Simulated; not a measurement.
# Cl2O2Sc2, a composed functional: a self-consistent calculation at fixed positions

Program: an electronic-structure code (development build), plane waves with its own PAW datasets. The cell is a known structure type with other elements put in, at an estimated volume, with no exact symmetry. It was generated, and needn't be a real material.

## Input

Lengths are in Å, energies in eV and positions fractional. Keys for the starting density, mixing and convergence are left out.

```yaml
crystal:
  lattice:
    - [3.49762743, -0.0330583, 0.03039226]
    - [-0.03681813, 3.83054787, -0.08730409]
    - [0.07447233, -0.19208178, 8.60996943]
  atoms:
    - { symbol: Cl, position: [0.225892, 0.224443, 0.173051] }
    - { symbol: Cl, position: [0.753658, 0.733825, 0.828313] }
    - { symbol: O, position: [0.756801, 0.756652, 0.460233] }
    - { symbol: O, position: [0.209159, 0.254881, 0.525085] }
    - { symbol: Sc, position: [0.751541, 0.270279, 0.402291] }
    - { symbol: Sc, position: [0.253694, 0.786948, 0.610203] }
kpoints:
  mp_grid: { grid: [5, 5, 2], shift: [0.5, 0.0, 0.5] }
magnetization:
  spin_polarized: false
scf:
  occupations: { method: methfessel_paxton, width: 0.1545 }
  lower_state_search: "off"
hamiltonian:
  pseudopotentials: { kind: paw }
  xc: { exchange: r2scan, correlation: pbe }
basis:
  ecutwfc: 500
```

## Result

- Free energy: -7599.5154 eV per cell, -1266.5859 eV per atom (its zero depends on the PAW datasets)
- Energy extrapolated to zero smearing: -7599.5154 eV per cell
- Valence electrons: 48
- k-points at the start of the run: 25
- Spin: not polarised

Electrons near each atom are the smooth valence density's integral over a sphere (radii in Å: Cl 1.28, O 0.95, Sc 1.40). The spheres may overlap, only waves up to 11 Å⁻¹ are summed, and the values aren't ionic charges.

| Atom | Electrons |
|---|---|
| Cl 1 | 6.25 |
| Cl 2 | 6.24 |
| O 3 | 5.86 |
| O 4 | 5.88 |
| Sc 5 | 10.23 |
| Sc 6 | 9.82 |

Long-wave Fourier components of the smooth valence density, as its integral over the cell times exp(-iG·r), in electrons:

| h k l | d, Å | Re | Im |
|---|---|---|---|
| 0 0 1 | 8.602 | -21.1 | -0.02 |
| 0 0 2 | 4.301 | 8.20 | 0.60 |
| 0 1 0 | 3.827 | 1.06 | -0.12 |
| 0 1 -1 | 3.556 | 13.6 | 0.12 |
| 1 0 0 | 3.497 | 2.17 | 0.23 |
| 0 1 1 | 3.440 | -14.1 | 1.01 |
| 1 0 1 | 3.258 | 1.93 | -0.81 |
| 1 0 -1 | 3.221 | -4.00 | 0.07 |
| 0 1 -2 | 2.925 | -2.70 | 1.39 |
| 0 0 3 | 2.868 | -9.33 | -1.48 |
| 0 1 2 | 2.798 | 2.63 | -3.79 |
| 1 0 2 | 2.736 | -18.6 | 0.31 |
| 1 0 -2 | 2.691 | 19.9 | 1.09 |
| 1 -1 0 | 2.606 | 2.78 | -0.96 |

This state isn't known to be the ground state.
